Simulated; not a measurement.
# KGeS4Li2, a composed functional: a self-consistent calculation at fixed positions

Program: an electronic-structure code (development build), plane waves with its own PAW datasets. The cell is a known structure type with other elements put in, then strained and with its atoms displaced. It was generated, and needn't be a real material.

## Input

Lengths are in Å, energies in eV and positions fractional. Keys for the starting density, mixing and convergence are left out.

```yaml
crystal:
  lattice:
    - [-3.318395, 3.29147, 3.766521]
    - [3.506555, -3.267508, 3.904527]
    - [3.314642, 3.263756, -3.746382]
  atoms:
    - { symbol: K, position: [0.012745, 0.00056, 0.016994] }
    - { symbol: Ge, position: [0.466097, 0.483199, 0.988063] }
    - { symbol: S, position: [0.4736, 0.489859, 0.618439] }
    - { symbol: S, position: [0.588949, 0.174363, 0.072896] }
    - { symbol: S, position: [0.84407, 0.862896, 0.406] }
    - { symbol: S, position: [0.130188, 0.533676, 0.997293] }
    - { symbol: Li, position: [0.749857, 0.250909, 0.485284] }
    - { symbol: Li, position: [0.259381, 0.717879, 0.466536] }
kpoints:
  mp_grid: { grid: [4, 4, 4], shift: [0.5, 0.0, 0.0] }
magnetization:
  spin_polarized: false
scf:
  occupations: { method: methfessel_paxton, width: 0.065 }
  lower_state_search: "off"
hamiltonian:
  pseudopotentials: { kind: paw }
  xc: { exchange: r2scan, correlation: pbesol }
basis:
  ecutwfc: 500
```

## Result

- Free energy: -9906.5600 eV per cell, -1238.3200 eV per atom (its zero depends on the PAW datasets)
- Energy extrapolated to zero smearing: -9906.5592 eV per cell
- Valence electrons: 53
- k-points at the start of the run: 32
- Spin: not polarised

Electrons near each atom are the smooth valence density's integral over a sphere (radii in Å: K 1.40, Ge 1.40, S 1.32, Li 1.40). The spheres may overlap, only waves up to 11 Å⁻¹ are summed, and the values aren't ionic charges.

| Atom | Electrons |
|---|---|
| K 1 | 7.89 |
| Ge 2 | 13.20 |
| S 3 | 5.35 |
| S 4 | 5.32 |
| S 5 | 5.24 |
| S 6 | 5.46 |
| Li 7 | 3.07 |
| Li 8 | 2.77 |

Long-wave Fourier components of the smooth valence density, as its integral over the cell times exp(-iG·r), in electrons:

| h k l | d, Å | Re | Im |
|---|---|---|---|
| 0 1 0 | 5.218 | -9.27 | -1.28 |
| 1 0 0 | 4.997 | -7.35 | -0.88 |
| 1 0 -1 | 4.976 | -7.14 | -2.58 |
| 0 1 -1 | 4.966 | -6.51 | 0.76 |
| 1 -1 0 | 4.728 | 15.2 | 2.55 |
| 0 0 1 | 4.721 | 15.3 | -1.91 |
| 1 1 -1 | 3.832 | 5.92 | 3.09 |
| 1 -1 -1 | 3.408 | 10.1 | -2.33 |
| 1 -1 1 | 3.278 | 8.60 | 2.26 |
| 1 1 0 | 3.032 | 18.7 | 11.1 |
| 0 2 -1 | 3.019 | 17.3 | -6.37 |
| 2 0 -1 | 2.936 | 17.5 | -6.65 |
| 1 1 -2 | 2.922 | 16.2 | 9.35 |
| 0 1 1 | 2.856 | -4.55 | -7.92 |

This state isn't known to be the ground state.
